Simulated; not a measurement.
# In6Hg2, PBE: a self-consistent calculation at fixed positions

Program: an electronic-structure code (development build), plane waves with its own PAW datasets. The cell is a known structure type with other elements put in, then strained and with its atoms displaced. It was generated, and needn't be a real material.

## Input

Lengths are in Å, energies in eV and positions fractional. Keys for the starting density, mixing and convergence are left out.

```yaml
crystal:
  lattice:
    - [3.32238, 5.741943, -0.00571]
    - [3.306027, -5.732481, 0.002252]
    - [2.214699, 0.007229, -5.863066]
  atoms:
    - { symbol: In, position: [0.218121, 0.214727, 0.803253] }
    - { symbol: In, position: [0.780715, 0.786621, 0.191102] }
    - { symbol: In, position: [0.958934, 0.59388, 0.73632] }
    - { symbol: In, position: [0.397357, 0.033626, 0.266584] }
    - { symbol: In, position: [0.034839, 0.390587, 0.26097] }
    - { symbol: In, position: [0.606277, 0.965221, 0.738162] }
    - { symbol: Hg, position: [0.180587, 0.826086, 0.00201] }
    - { symbol: Hg, position: [0.820822, 0.173721, 0.005555] }
kpoints:
  mp_grid: { grid: [4, 4, 3], shift: [0.0, 0.5, 0.0] }
magnetization:
  spin_polarized: false
scf:
  occupations: { method: fermi_dirac }
  lower_state_search: "off"
hamiltonian:
  pseudopotentials: { kind: paw }
  xc: pbe
basis:
  ecutwfc: 420
```

## Result

- Free energy: -61207.3782 eV per cell, -7650.9223 eV per atom (its zero depends on the PAW datasets)
- Energy extrapolated to zero smearing: -61207.3229 eV per cell
- Valence electrons: 118
- k-points at the start of the run: 24
- Spin: not polarised

Electrons near each atom are the smooth valence density's integral over a sphere (radii in Å: In 1.40, Hg 1.40). The spheres may overlap, only waves up to 11 Å⁻¹ are summed, and the values aren't ionic charges.

| Atom | Electrons |
|---|---|
| In 1 | 11.57 |
| In 2 | 11.59 |
| In 3 | 11.51 |
| In 4 | 11.55 |
| In 5 | 11.55 |
| In 6 | 11.54 |
| Hg 7 | 19.15 |
| Hg 8 | 19.23 |

Long-wave Fourier components of the smooth valence density, as its integral over the cell times exp(-iG·r), in electrons:

| h k l | d, Å | Re | Im |
|---|---|---|---|
| 0 0 1 | 5.862 | 38.7 | -0.68 |
| 1 -1 0 | 5.737 | -27.2 | 0.90 |
| 1 0 0 | 5.459 | 22.6 | 0.55 |
| 0 1 0 | 5.449 | 24.2 | -0.77 |
| 1 0 1 | 4.815 | 17.2 | 0.13 |
| 0 1 1 | 4.803 | 18.0 | -0.61 |
| 1 -1 1 | 4.103 | -9.21 | 0.78 |
| 1 -1 -1 | 4.097 | -10.9 | 0.09 |
| 1 0 -1 | 3.489 | 11.4 | 0.51 |
| 0 1 -1 | 3.488 | 12.2 | 1.12 |
| 2 -1 0 | 3.258 | -29.8 | 0.33 |
| 1 1 1 | 3.258 | 17.1 | -0.99 |
| 1 -2 0 | 3.252 | -28.8 | 0.27 |
| 2 -1 1 | 3.105 | 20.0 | 0.63 |

This state isn't known to be the ground state.
